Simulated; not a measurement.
# Ag2Se2K2, LDA: a self-consistent calculation at fixed positions

Program: an electronic-structure code (development build), plane waves with its own PAW datasets. The cell is strained, with displaced atoms. It was generated, and needn't be a real material.

## Input

Lengths are in Å, energies in eV and positions fractional. Keys for the starting density, mixing and convergence are left out.

```yaml
crystal:
  lattice:
    - [4.35933, 0.019483, 0.00064]
    - [0.019483, 4.347867, 0.014758]
    - [0.001075, 0.024782, 7.258223]
  atoms:
    - { symbol: Ag, position: [0.964925, 0.988764, 0.996665] }
    - { symbol: Ag, position: [0.528143, 0.491001, 0.993455] }
    - { symbol: Se, position: [0.988447, 0.491267, 0.236594] }
    - { symbol: Se, position: [0.479135, 0.978324, 0.778533] }
    - { symbol: K, position: [0.01351, 0.543103, 0.658011] }
    - { symbol: K, position: [0.550995, 0.983448, 0.322906] }
kpoints:
  mp_grid: { grid: [4, 4, 3], shift: [0.5, 0.5, 0.5] }
magnetization:
  spin_polarized: false
scf:
  occupations: { method: fermi_dirac, width: 0.0116 }
  lower_state_search: "off"
hamiltonian:
  pseudopotentials: { kind: paw }
  xc: lda
basis:
  ecutwfc: 420
```

## Result

- Free energy: -28678.9970 eV per cell, -4779.8328 eV per atom (its zero depends on the PAW datasets)
- Energy extrapolated to zero smearing: -28678.9970 eV per cell
- Valence electrons: 88
- k-points at the start of the run: 24
- Spin: not polarised

Electrons near each atom are the smooth valence density's integral over a sphere (radii in Å: Ag 1.40, Se 1.40, K 1.40). The spheres may overlap, only waves up to 11 Å⁻¹ are summed, and the values aren't ionic charges.

| Atom | Electrons |
|---|---|
| Ag 1 | 18.09 |
| Ag 2 | 18.11 |
| Se 3 | 15.07 |
| Se 4 | 15.10 |
| K 5 | 7.94 |
| K 6 | 7.94 |

Long-wave Fourier components of the smooth valence density, as the integral over the cell of the density times exp(-iG·r), in electrons:

| h k l | d, Å | Re | Im |
|---|---|---|---|
| 0 0 1 | 7.258 | 31.3 | 0.41 |
| 1 0 0 | 4.359 | 0.27 | 6.86 |
| 0 1 0 | 4.348 | 0.06 | 3.71 |
| 0 1 1 | 3.741 | -1.45 | 13.2 |
| 1 0 1 | 3.737 | 2.44 | -9.63 |
| 1 0 -1 | 3.737 | -6.43 | 19.5 |
| 0 1 -1 | 3.719 | 4.75 | -14.6 |
| 0 0 2 | 3.629 | -1.16 | 3.31 |
| 1 1 0 | 3.092 | -6.51 | 0.69 |
| 1 -1 0 | 3.065 | -6.70 | -0.04 |
| 1 1 1 | 2.850 | 26.5 | 1.67 |
| 1 1 -1 | 2.840 | 24.6 | -1.52 |
| 1 -1 -1 | 2.828 | 23.2 | -2.21 |
| 1 -1 1 | 2.819 | 27.7 | -0.54 |

This state isn't known to be the ground state.
